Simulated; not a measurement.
# Pb2MnAuO6, a composed functional: a self-consistent calculation at fixed positions

Program: an electronic-structure code (development build), plane waves with its own PAW datasets. The cell is a known structure type with other elements put in, at an estimated volume. It was generated, and needn't be a real material.

## Input

Lengths are in Å, energies in eV and positions fractional. Keys for the starting density, mixing and convergence are left out.

```yaml
crystal:
  lattice:
    - [-2.72668412, 2.72668412, 3.85495562]
    - [2.72668412, -2.72668412, 3.85495562]
    - [2.72668412, 2.72668412, -3.85495562]
  atoms:
    - { symbol: Pb, position: [0.25, 0.75, 0.5] }
    - { symbol: Pb, position: [0.75, 0.25, 0.5] }
    - { symbol: Mn, position: [0.0, 0.0, 0.0] }
    - { symbol: Au, position: [0.5, 0.5, 0.0] }
    - { symbol: O, position: [0.26145, 0.26145, 0.5229] }
    - { symbol: O, position: [0.26145, 0.73855, 0.0] }
    - { symbol: O, position: [0.73855, 0.73855, 0.4771] }
    - { symbol: O, position: [0.73855, 0.26145, 0.0] }
    - { symbol: O, position: [0.2596, 0.2596, 0.0] }
    - { symbol: O, position: [0.7404, 0.7404, 0.0] }
kpoints:
  mp_grid: { grid: [4, 4, 5], shift: [0.0, 0.0, 0.0] }
magnetization:
  spin_polarized: false
scf:
  occupations: { method: fermi_dirac }
  lower_state_search: "off"
hamiltonian:
  pseudopotentials: { kind: paw }
  xc: { exchange: r2scan, correlation: pbe }
basis:
  ecutwfc: 500
```

## Result

- Free energy: -44304.4128 eV per cell, -4430.4413 eV per atom (its zero depends on the PAW datasets)
- Energy extrapolated to zero smearing: -44304.2493 eV per cell
- Valence electrons: 98
- k-points at the start of the run: 27
- Spin: not polarised

Electrons near each atom are the smooth valence density's integral over a sphere (radii in Å: Pb 1.40, Mn 1.40, Au 1.40, O 0.95). The spheres may overlap, only waves up to 11 Å⁻¹ are summed, and the values aren't ionic charges.

| Atom | Electrons |
|---|---|
| Pb 1 | 11.79 |
| Pb 2 | 11.79 |
| Mn 3 | 14.87 |
| Au 4 | 19.85 |
| O 5 | 5.83 |
| O 6 | 5.83 |
| O 7 | 5.83 |
| O 8 | 5.83 |
| O 9 | 5.81 |
| O 10 | 5.81 |

Long-wave Fourier components of the smooth valence density, as its integral over the cell times exp(-iG·r), in electrons:

| h k l | d, Å | Re | Im |
|---|---|---|---|
| 0 1 0 | 4.452 | -4.50 | 0.00 |
| 0 1 -1 | 4.452 | -4.50 | 0.00 |
| 1 0 0 | 4.452 | -4.50 | 0.00 |
| 1 0 -1 | 4.452 | -4.50 | 0.00 |
| 0 0 1 | 3.856 | 17.0 | 0.00 |
| 1 -1 0 | 3.856 | 17.0 | 0.00 |
| 1 1 -1 | 3.855 | 17.0 | 0.00 |
| 1 -1 1 | 2.727 | 25.2 | 0.00 |
| 1 -1 -1 | 2.727 | 25.2 | 0.00 |
| 0 2 -1 | 2.726 | 25.2 | 0.00 |
| 1 1 0 | 2.726 | 25.2 | 0.00 |
| 1 1 -2 | 2.726 | 25.2 | 0.00 |
| 2 0 -1 | 2.726 | 25.2 | 0.00 |
| 0 1 1 | 2.325 | 0.45 | 0.00 |

This state isn't known to be the ground state.
